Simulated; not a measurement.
# Rb2Y2Cd2S6, r2SCAN: a self-consistent calculation at fixed positions

Program: an electronic-structure code (development build), plane waves with its own PAW datasets. The cell is a known structure type with other elements put in, then strained and with its atoms displaced. It was generated, and needn't be a real material.

## Input

Lengths are in Å, energies in eV and positions fractional. Keys for the starting density, mixing and convergence are left out.

```yaml
crystal:
  lattice:
    - [4.158922, -0.091569, -0.043169]
    - [2.250334, -7.430352, 0.132569]
    - [0.112682, 0.215631, -10.527314]
  atoms:
    - { symbol: Rb, position: [0.73839, 0.511818, 0.746816] }
    - { symbol: Rb, position: [0.246721, 0.485597, 0.246839] }
    - { symbol: "Y", position: [0.008435, 0.006002, 0.999898] }
    - { symbol: "Y", position: [0.004936, 0.995568, 0.49889] }
    - { symbol: Cd, position: [0.458627, 0.084633, 0.740943] }
    - { symbol: Cd, position: [0.526362, 0.922465, 0.244936] }
    - { symbol: S, position: [0.39696, 0.234746, 0.952195] }
    - { symbol: S, position: [0.617224, 0.756112, 0.442955] }
    - { symbol: S, position: [0.648126, 0.74172, 0.049866] }
    - { symbol: S, position: [0.360641, 0.237073, 0.539593] }
    - { symbol: S, position: [0.038476, 0.877962, 0.755419] }
    - { symbol: S, position: [0.943812, 0.121967, 0.242411] }
kpoints:
  mp_grid: { grid: [5, 3, 2], shift: [0.0, 0.0, 0.0] }
magnetization:
  spin_polarized: false
scf:
  occupations: { method: gaussian, width: 0.1262 }
  lower_state_search: "off"
hamiltonian:
  pseudopotentials: { kind: paw }
  xc: r2scan
total_charge: 1
basis:
  ecutwfc: 500
```

## Result

- Free energy: -36271.6808 eV per cell, -3022.6401 eV per atom (its zero depends on the PAW datasets)
- Energy extrapolated to zero smearing: -36271.6485 eV per cell
- Valence electrons: 115
- k-points at the start of the run: 16
- Spin: not polarised

Electrons near each atom are the smooth valence density's integral over a sphere (radii in Å: Rb 1.40, Y 1.40, Cd 1.40, S 1.32). The spheres may overlap, only waves up to 11 Å⁻¹ are summed, and the values aren't ionic charges.

| Atom | Electrons |
|---|---|
| Rb 1 | 7.44 |
| Rb 2 | 7.44 |
| Y 3 | 8.77 |
| Y 4 | 8.74 |
| Cd 5 | 18.88 |
| Cd 6 | 18.92 |
| S 7 | 5.33 |
| S 8 | 5.32 |
| S 9 | 5.26 |
| S 10 | 5.32 |
| S 11 | 5.36 |
| S 12 | 5.39 |

Long-wave Fourier components of the smooth valence density, as its integral over the cell times exp(-iG·r), in electrons:

| h k l | d, Å | Re | Im |
|---|---|---|---|
| 0 0 1 | 10.519 | -0.01 | -0.76 |
| 0 1 0 | 7.374 | 44.1 | -0.88 |
| 0 1 -1 | 6.161 | -15.7 | 0.48 |
| 0 1 1 | 5.922 | 14.7 | 0.09 |
| 0 0 2 | 5.259 | -25.2 | -2.84 |
| 0 1 -2 | 4.370 | -6.39 | 1.73 |
| 0 1 2 | 4.199 | -8.26 | -1.65 |
| 1 1 0 | 4.048 | -21.8 | -1.20 |
| 1 0 0 | 3.952 | -20.7 | -1.23 |
| 1 1 1 | 3.791 | -3.70 | 0.49 |
| 1 1 -1 | 3.765 | 5.45 | -0.40 |
| 1 0 1 | 3.740 | 1.67 | 1.16 |
| 0 2 0 | 3.687 | 25.1 | -2.02 |
| 1 0 -1 | 3.660 | -0.45 | 0.98 |

This state isn't known to be the ground state.
